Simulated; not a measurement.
# Ba2CaTeO6, r2SCAN: a self-consistent calculation at fixed positions

Program: an electronic-structure code (development build), plane waves with its own PAW datasets. The cell is a known structure type with other elements put in, at an estimated volume, with no exact symmetry. It was generated, and needn't be a real material.

## Input

Lengths are in Å, energies in eV and positions fractional. Keys for the starting density, mixing and convergence are left out.

```yaml
crystal:
  lattice:
    - [0.06177134, 4.25659083, 4.20924832]
    - [4.26845814, 0.04658521, 4.22443445]
    - [4.29145859, 4.29477741, 0.02358476]
  atoms:
    - { symbol: Ba, position: [0.222472, 0.23831, 0.229224] }
    - { symbol: Ba, position: [0.791842, 0.766316, 0.704176] }
    - { symbol: Ca, position: [0.99342, 0.95936, 0.038759] }
    - { symbol: Te, position: [0.512454, 0.519996, 0.47195] }
    - { symbol: O, position: [0.675002, 0.280276, 0.297224] }
    - { symbol: O, position: [0.27672, 0.692597, 0.293622] }
    - { symbol: O, position: [0.284035, 0.742001, 0.736209] }
    - { symbol: O, position: [0.730476, 0.265301, 0.695515] }
    - { symbol: O, position: [0.248011, 0.228941, 0.739222] }
    - { symbol: O, position: [0.706107, 0.7364, 0.295599] }
kpoints:
  mp_grid: { grid: [4, 4, 4], shift: [0.5, 0.5, 0.0] }
magnetization:
  spin_polarized: false
scf:
  occupations: { method: fermi_dirac, width: 0.0907 }
  lower_state_search: "off"
hamiltonian:
  pseudopotentials: { kind: paw }
  xc: r2scan
basis:
  ecutwfc: 500
```

## Result

- Free energy: -24164.1398 eV per cell, -2416.4140 eV per atom (its zero depends on the PAW datasets)
- Energy extrapolated to zero smearing: -24164.1398 eV per cell
- Valence electrons: 82
- k-points at the start of the run: 32
- Spin: not polarised

Electrons near each atom are the smooth valence density's integral over a sphere (radii in Å: Ba 1.40, Ca 1.40, Te 1.40, O 0.95). The spheres may overlap, only waves up to 11 Å⁻¹ are summed, and the values aren't ionic charges.

| Atom | Electrons |
|---|---|
| Ba 1 | 7.34 |
| Ba 2 | 7.36 |
| Ca 3 | 8.74 |
| Te 4 | 15.98 |
| O 5 | 5.86 |
| O 6 | 5.89 |
| O 7 | 5.68 |
| O 8 | 5.77 |
| O 9 | 5.62 |
| O 10 | 5.95 |

Long-wave Fourier components of the smooth valence density, as its integral over the cell times exp(-iG·r), in electrons:

| h k l | d, Å | Re | Im |
|---|---|---|---|
| 1 1 1 | 4.941 | -8.85 | -0.05 |
| 0 0 1 | 4.904 | -13.1 | -3.62 |
| 0 1 0 | 4.870 | -7.25 | 3.05 |
| 1 0 0 | 4.846 | -8.64 | 0.36 |
| 1 0 1 | 4.252 | 19.3 | -1.62 |
| 0 1 1 | 4.248 | 18.7 | 2.06 |
| 1 1 0 | 4.205 | 18.2 | -0.54 |
| 1 1 2 | 3.036 | 13.3 | 2.95 |
| 1 2 1 | 3.002 | 11.7 | 2.46 |
| 2 1 1 | 2.993 | 12.0 | -2.71 |
| 0 1 -1 | 2.987 | 12.6 | -3.88 |
| 1 -1 0 | 2.976 | 13.8 | -0.96 |
| 1 0 -1 | 2.975 | 13.3 | -6.86 |
| 1 2 2 | 2.581 | 0.01 | -0.36 |

This state isn't known to be the ground state.
